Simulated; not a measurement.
# HgMnO3, a composed functional: a self-consistent calculation at fixed positions

Program: an electronic-structure code (development build), plane waves with its own PAW datasets. The cell is a known structure type with other elements put in, at an estimated volume. It was generated, and needn't be a real material.

## Input

Lengths are in Å, energies in eV and positions fractional. Keys for the starting density, mixing and convergence are left out.

```yaml
crystal:
  lattice:
    - [3.78086354, 0.0, 0.0]
    - [0.0, 3.78086354, 0.0]
    - [0.0, 0.0, 4.04074334]
  atoms:
    - { symbol: Hg, position: [0.0, 0.0, 0.0], spin: 0.0 }
    - { symbol: Mn, position: [0.5, 0.5, 0.541], spin: 4.5 }
    - { symbol: O, position: [0.5, 0.5, 0.1148], spin: 0.0 }
    - { symbol: O, position: [0.5, 0.0, 0.6208], spin: 0.0 }
    - { symbol: O, position: [0.0, 0.5, 0.6208], spin: 0.0 }
kpoints:
  mp_grid: { grid: [3, 3, 3], shift: [0, 0, 0] }
magnetization:
  spin_polarized: true
scf:
  occupations: { method: fermi_dirac }
hamiltonian:
  pseudopotentials: { kind: paw }
  xc: { exchange: pbesol, correlation: pbesol, exx: { coeff: 0.075 } }
basis:
  ecutwfc: 420
```

## Result

The hybrid ran on the mesh above. Its free energy and density were then corrected to a 5×5×5 mesh, by adding the change that a PBEsol run showed between the two meshes.

- Free energy: -19232.1327 eV per cell, -3846.4265 eV per atom (its zero depends on the PAW datasets)
- Valence electrons: 53
- k-points at the start of the run: 6
- Spin: collinear
- Total spin moment of the cell: about 2.9 μB

Electrons near each atom are the smooth valence density's integral over a sphere (radii in Å: Hg 1.40, Mn 1.40, O 0.95). The spheres may overlap, only waves up to 11 Å⁻¹ are summed, and the values aren't ionic charges. The spin moments are the program's own, from other spheres that don't overlap.

| Atom | Electrons | Spin moment, μB |
|---|---|---|
| Hg 1 | 18.32 | 0.03 |
| Mn 2 | 15.75 | 2.26 |
| O 3 | 5.62 | 0.08 |
| O 4 | 5.64 | 0.00 |
| O 5 | 5.64 | 0.00 |

Long-wave Fourier components of the smooth valence density, as the integral over the cell of the density times exp(-iG·r), in electrons:

| h k l | d, Å | Re | Im |
|---|---|---|---|
| 0 0 1 | 4.041 | 0.11 | 6.64 |
| 0 1 0 | 3.781 | -1.83 | 0.00 |
| 1 0 0 | 3.781 | -1.83 | 0.00 |
| 0 1 1 | 2.761 | 17.8 | 0.38 |
| 0 1 -1 | 2.761 | 17.8 | -0.38 |
| 1 0 1 | 2.761 | 17.8 | 0.38 |
| 1 0 -1 | 2.761 | 17.8 | -0.38 |
| 1 1 0 | 2.674 | 16.6 | 0.00 |
| 1 -1 0 | 2.674 | 16.6 | 0.00 |
| 1 1 1 | 2.230 | 8.73 | -4.91 |
| 1 1 -1 | 2.230 | 8.73 | 4.91 |
| 1 -1 1 | 2.230 | 8.73 | -4.91 |
| 1 -1 -1 | 2.230 | 8.73 | 4.91 |
| 0 0 2 | 2.020 | 15.2 | -12.8 |

This state isn't known to be the ground state. The atoms' spin moments are those before the correction to the finer mesh.
